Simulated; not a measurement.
# C6OH5Br, r2SCAN: a self-consistent calculation at fixed positions

Program: an electronic-structure code (development build), plane waves with its own PAW datasets. The system is an isolated atom, molecule or cluster in a periodic box.

## Input

Lengths are in Å, energies in eV and positions fractional. Keys for the starting density, mixing and convergence are left out.

```yaml
crystal:
  lattice:
    - [16.005892, 0.0, 0.0]
    - [0.0, 17.052453, 0.0]
    - [0.0, 0.0, 15.918241]
  atoms:
    - { symbol: C, position: [0.5088069, 0.596959181, 0.547604974] }
    - { symbol: C, position: [0.442357705, 0.556016921, 0.573610229] }
    - { symbol: C, position: [0.431312717, 0.476808538, 0.54329232] }
    - { symbol: C, position: [0.475384941, 0.448945594, 0.476543458] }
    - { symbol: C, position: [0.545960973, 0.490294484, 0.445755947] }
    - { symbol: C, position: [0.556516615, 0.564343713, 0.486171592] }
    - { symbol: O, position: [0.586227263, 0.457287733, 0.374099631] }
    - { symbol: H, position: [0.527324729, 0.650782898, 0.573364583] }
    - { symbol: H, position: [0.410883479, 0.577994026, 0.625900369] }
    - { symbol: H, position: [0.372051012, 0.439952058, 0.565451582] }
    - { symbol: Br, position: [0.44626577, 0.349217102, 0.427171696] }
    - { symbol: H, position: [0.606017253, 0.605580156, 0.451553224] }
    - { symbol: H, position: [0.627948988, 0.424019229, 0.397757349] }
kpoints:
  mp_grid: { grid: [1, 1, 1], shift: [0.0, 0.0, 0.0] }
magnetization:
  spin_polarized: false
scf:
  occupations: { method: fermi_dirac, width: 0.0185 }
  lower_state_search: "off"
hamiltonian:
  pseudopotentials: { kind: paw }
  xc: r2scan
basis:
  ecutwfc: 500
```

## Result

- Free energy: -4948.7140 eV per cell, -380.6703 eV per atom (its zero depends on the PAW datasets)
- Energy extrapolated to zero smearing: -4948.7140 eV per cell
- Valence electrons: 42
- k-points at the start of the run: 1
- Spin: not polarised

Electrons near each atom are the smooth valence density's integral over a sphere (radii in Å: C 1.06, O 0.95, H 0.66, Br 1.40). The spheres may overlap, only waves up to 11 Å⁻¹ are summed, and the values aren't ionic charges.

| Atom | Electrons |
|---|---|
| C 1 | 4.92 |
| C 2 | 4.76 |
| C 3 | 4.57 |
| C 4 | 4.54 |
| C 5 | 4.73 |
| C 6 | 4.61 |
| O 7 | 5.97 |
| H 8 | 0.93 |
| H 9 | 0.94 |
| H 10 | 0.76 |
| Br 11 | 6.19 |
| H 12 | 0.76 |
| H 13 | 1.09 |

Long-wave Fourier components of the smooth valence density, as its integral over the cell times exp(-iG·r), in electrons:

| h k l | d, Å | Re | Im |
|---|---|---|---|
| 0 1 0 | 17.052 | -35.8 | -3.01 |
| 1 0 0 | 16.006 | -37.9 | 0.07 |
| 0 0 1 | 15.918 | -36.9 | -4.94 |
| 1 1 0 | 11.670 | 30.5 | 1.70 |
| 1 -1 0 | 11.670 | 34.0 | -3.22 |
| 0 1 1 | 11.636 | 26.2 | 6.06 |
| 0 1 -1 | 11.636 | 36.7 | -1.73 |
| 1 0 1 | 11.287 | 37.1 | 4.61 |
| 1 0 -1 | 11.287 | 29.8 | -3.76 |
| 1 1 1 | 9.412 | -25.6 | -4.54 |
| 1 1 -1 | 9.412 | -27.6 | 1.41 |
| 1 -1 1 | 9.412 | -38.9 | -1.65 |
| 1 -1 -1 | 9.412 | -21.7 | 5.51 |
| 0 2 0 | 8.526 | 21.6 | 2.84 |

This state isn't known to be the ground state.
